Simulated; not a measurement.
# Ni3Y2Er, a composed functional: a self-consistent calculation at fixed positions

Program: an electronic-structure code (development build), plane waves with its own PAW datasets. The cell is a known structure type with other elements put in, at an estimated volume. It was generated, and needn't be a real material.

## Input

Lengths are in Å, energies in eV and positions fractional. Keys for the starting density, mixing and convergence are left out.

```yaml
crystal:
  lattice:
    - [6.043464, 0.0, 0.0]
    - [3.021732, -5.236537, 0.0]
    - [0.054837, 0.0, -3.49887]
  atoms:
    - { symbol: Ni, position: [0.5, 0.5, 0.5] }
    - { symbol: Ni, position: [0.0, 0.5, 0.5] }
    - { symbol: "Y", position: [0.336, 0.328, 0.0] }
    - { symbol: "Y", position: [0.664, 0.672, 0.0] }
    - { symbol: Er, position: [0.0, 0.0, 0.0] }
    - { symbol: Ni, position: [0.5, 0.0, 0.5] }
kpoints:
  mp_grid: { grid: [4, 4, 5], shift: [0.0, 0.0, 0.0] }
magnetization:
  spin_polarized: false
scf:
  occupations: { method: fermi_dirac }
  lower_state_search: "off"
hamiltonian:
  pseudopotentials: { kind: paw }
  xc: { exchange: rpw86, correlation: none }
basis:
  ecutwfc: 420
```

## Result

- Free energy: -37201.9631 eV per cell, -6200.3272 eV per atom (its zero depends on the PAW datasets)
- Energy extrapolated to zero smearing: -37201.6520 eV per cell
- Valence electrons: 98
- k-points at the start of the run: 27
- Spin: not polarised

Electrons near each atom are the smooth valence density's integral over a sphere (radii in Å: Ni 1.38, Y 1.40, Er 1.40). The spheres may overlap, only waves up to 11 Å⁻¹ are summed, and the values aren't ionic charges.

| Atom | Electrons |
|---|---|
| Ni 1 | 17.81 |
| Ni 2 | 17.81 |
| Y 3 | 9.53 |
| Y 4 | 9.53 |
| Er 5 | 19.91 |
| Ni 6 | 17.87 |

Long-wave Fourier components of the smooth valence density, as its integral over the cell times exp(-iG·r), in electrons:

| h k l | d, Å | Re | Im |
|---|---|---|---|
| 0 1 0 | 5.237 | -5.49 | 0.00 |
| 1 0 0 | 5.234 | -6.22 | 0.00 |
| 1 1 0 | 5.234 | -6.22 | 0.00 |
| 0 0 1 | 3.499 | -15.6 | 0.00 |
| 1 2 0 | 3.023 | 11.5 | 0.00 |
| 1 -1 0 | 3.023 | 11.5 | 0.00 |
| 2 1 0 | 3.021 | 11.5 | 0.00 |
| 1 0 1 | 2.927 | 22.5 | 0.00 |
| 1 1 1 | 2.927 | 22.5 | 0.00 |
| 0 1 1 | 2.909 | 22.9 | 0.00 |
| 0 1 -1 | 2.909 | 22.9 | 0.00 |
| 1 0 -1 | 2.891 | 22.4 | 0.00 |
| 1 1 -1 | 2.891 | 22.4 | 0.00 |
| 0 2 0 | 2.618 | 46.2 | 0.00 |

This state isn't known to be the ground state.
